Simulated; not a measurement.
# Mg12F23N, r2SCAN: a self-consistent calculation at fixed positions

Program: an electronic-structure code (development build), plane waves with its own PAW datasets. The cell is a crystal's, with a point defect. It was generated, and needn't be a real material.

## Input

Lengths are in Å, energies in eV and positions fractional. Keys for the starting density, mixing and convergence are left out.

```yaml
crystal:
  lattice:
    - [4.57444258, 4.57444258, 0.0]
    - [-4.57444258, 4.57444258, 0.0]
    - [0.0, 0.0, 9.0573963]
  atoms:
    - { symbol: Mg, position: [0.0, 0.0, 0.0] }
    - { symbol: Mg, position: [0.0, 0.0, 0.333333333] }
    - { symbol: Mg, position: [0.0, 0.0, 0.666666667] }
    - { symbol: Mg, position: [0.5, 0.5, 0.0] }
    - { symbol: Mg, position: [0.5, 0.5, 0.333333333] }
    - { symbol: Mg, position: [0.5, 0.5, 0.666666667] }
    - { symbol: Mg, position: [0.5, 0.0, 0.166666667] }
    - { symbol: Mg, position: [0.5, 0.0, 0.5] }
    - { symbol: Mg, position: [0.5, 0.0, 0.833333333] }
    - { symbol: Mg, position: [0.0, 0.5, 0.166666667] }
    - { symbol: Mg, position: [0.0, 0.5, 0.5] }
    - { symbol: Mg, position: [0.0, 0.5, 0.833333333] }
    - { symbol: F, position: [0.304, 0.0, 0.0] }
    - { symbol: F, position: [0.304, 0.0, 0.333333333] }
    - { symbol: F, position: [0.304, 0.0, 0.666666667] }
    - { symbol: F, position: [0.804, 0.5, 0.0] }
    - { symbol: F, position: [0.804, 0.5, 0.333333333] }
    - { symbol: F, position: [0.804, 0.5, 0.666666667] }
    - { symbol: F, position: [0.696, 0.0, 0.0] }
    - { symbol: F, position: [0.696, 0.0, 0.333333333] }
    - { symbol: F, position: [0.696, 0.0, 0.666666667] }
    - { symbol: F, position: [0.196, 0.5, 0.0] }
    - { symbol: F, position: [0.196, 0.5, 0.333333333] }
    - { symbol: F, position: [0.196, 0.5, 0.666666667] }
    - { symbol: F, position: [0.5, 0.696, 0.166666667] }
    - { symbol: F, position: [0.5, 0.696, 0.5] }
    - { symbol: F, position: [0.5, 0.696, 0.833333333] }
    - { symbol: F, position: [0.0, 0.196, 0.166666667] }
    - { symbol: F, position: [0.0, 0.196, 0.5] }
    - { symbol: F, position: [0.0, 0.196, 0.833333333] }
    - { symbol: F, position: [0.5, 0.304, 0.166666667] }
    - { symbol: F, position: [0.5, 0.304, 0.5] }
    - { symbol: F, position: [0.5, 0.304, 0.833333333] }
    - { symbol: F, position: [0.0, 0.804, 0.166666667] }
    - { symbol: F, position: [0.0, 0.804, 0.5] }
    - { symbol: "N", position: [0.0, 0.804, 0.833333333], spin: 2.0 }
kpoints:
  mp_grid: { grid: [3, 3, 2], shift: [0.5, 0.5, 0.5] }
magnetization:
  spin_polarized: true
scf:
  occupations: { method: fermi_dirac }
hamiltonian:
  pseudopotentials: { kind: paw }
  xc: r2scan
basis:
  ecutwfc: 500
```

## Result

- Free energy: -42188.1888 eV per cell, -1171.8941 eV per atom (its zero depends on the PAW datasets)
- Energy extrapolated to zero smearing: -42188.1886 eV per cell
- Valence electrons: 286
- k-points at the start of the run: 4
- Spin: collinear

Electrons near each atom are the smooth valence density's integral over a sphere (radii in Å: Mg 1.40, F 0.96, N 1.02). The spheres may overlap, only waves up to 11 Å⁻¹ are summed, and the values aren't ionic charges. The spin moments are the program's own, from other spheres that don't overlap.

| Atom | Electrons | Spin moment, μB |
|---|---|---|
| Mg 1 | 10.11 | 0.01 |
| Mg 2 | 10.04 | 0.00 |
| Mg 3 | 10.11 | 0.01 |
| Mg 4 | 10.04 | 0.00 |
| Mg 5 | 10.04 | 0.00 |
| Mg 6 | 10.04 | 0.00 |
| Mg 7 | 10.04 | 0.00 |
| Mg 8 | 10.04 | 0.00 |
| Mg 9 | 10.04 | 0.00 |
| Mg 10 | 10.04 | 0.00 |
| Mg 11 | 10.04 | 0.00 |
| Mg 12 | 10.19 | 0.00 |
| F 13 | 6.82 | 0.01 |
| F 14 | 6.82 | 0.00 |
| F 15 | 6.82 | 0.01 |
| F 16 | 6.82 | 0.01 |
| F 17 | 6.82 | 0.00 |
| F 18 | 6.82 | 0.01 |
| F 19 | 6.82 | 0.01 |
| F 20 | 6.82 | 0.00 |
| F 21 | 6.82 | 0.01 |
| F 22 | 6.82 | 0.01 |
| F 23 | 6.82 | 0.00 |
| F 24 | 6.82 | 0.01 |
| F 25 | 6.82 | 0.00 |
| F 26 | 6.82 | 0.00 |
| F 27 | 6.82 | 0.00 |
| F 28 | 6.82 | 0.00 |
| F 29 | 6.82 | 0.00 |
| F 30 | 6.82 | 0.00 |
| F 31 | 6.82 | 0.00 |
| F 32 | 6.82 | 0.00 |
| F 33 | 6.82 | 0.00 |
| F 34 | 6.82 | 0.01 |
| F 35 | 6.82 | 0.01 |
| N 36 | 4.61 | 1.34 |

Long-wave Fourier components of the smooth valence density, as its integral over the cell times exp(-iG·r), in electrons:

| h k l | d, Å | Re | Im |
|---|---|---|---|
| 0 0 1 | 9.057 | -1.01 | -1.74 |
| 0 1 0 | 6.469 | -0.73 | -2.00 |
| 1 0 0 | 6.469 | -2.02 | 0.00 |
| 0 1 1 | 5.264 | 1.38 | -1.63 |
| 0 1 -1 | 5.264 | -2.10 | -0.38 |
| 1 0 1 | 5.264 | -1.01 | -1.76 |
| 1 0 -1 | 5.264 | -1.01 | 1.76 |
| 1 1 0 | 4.574 | -0.71 | -2.02 |
| 1 -1 0 | 4.574 | -0.71 | 2.02 |
| 0 0 2 | 4.529 | 1.02 | -1.77 |
| 1 1 1 | 4.083 | 1.39 | -1.63 |
| 1 1 -1 | 4.083 | -2.10 | -0.39 |
| 1 -1 1 | 4.083 | -2.10 | 0.39 |
| 1 -1 -1 | 4.083 | 1.39 | 1.63 |

This state isn't known to be the ground state.
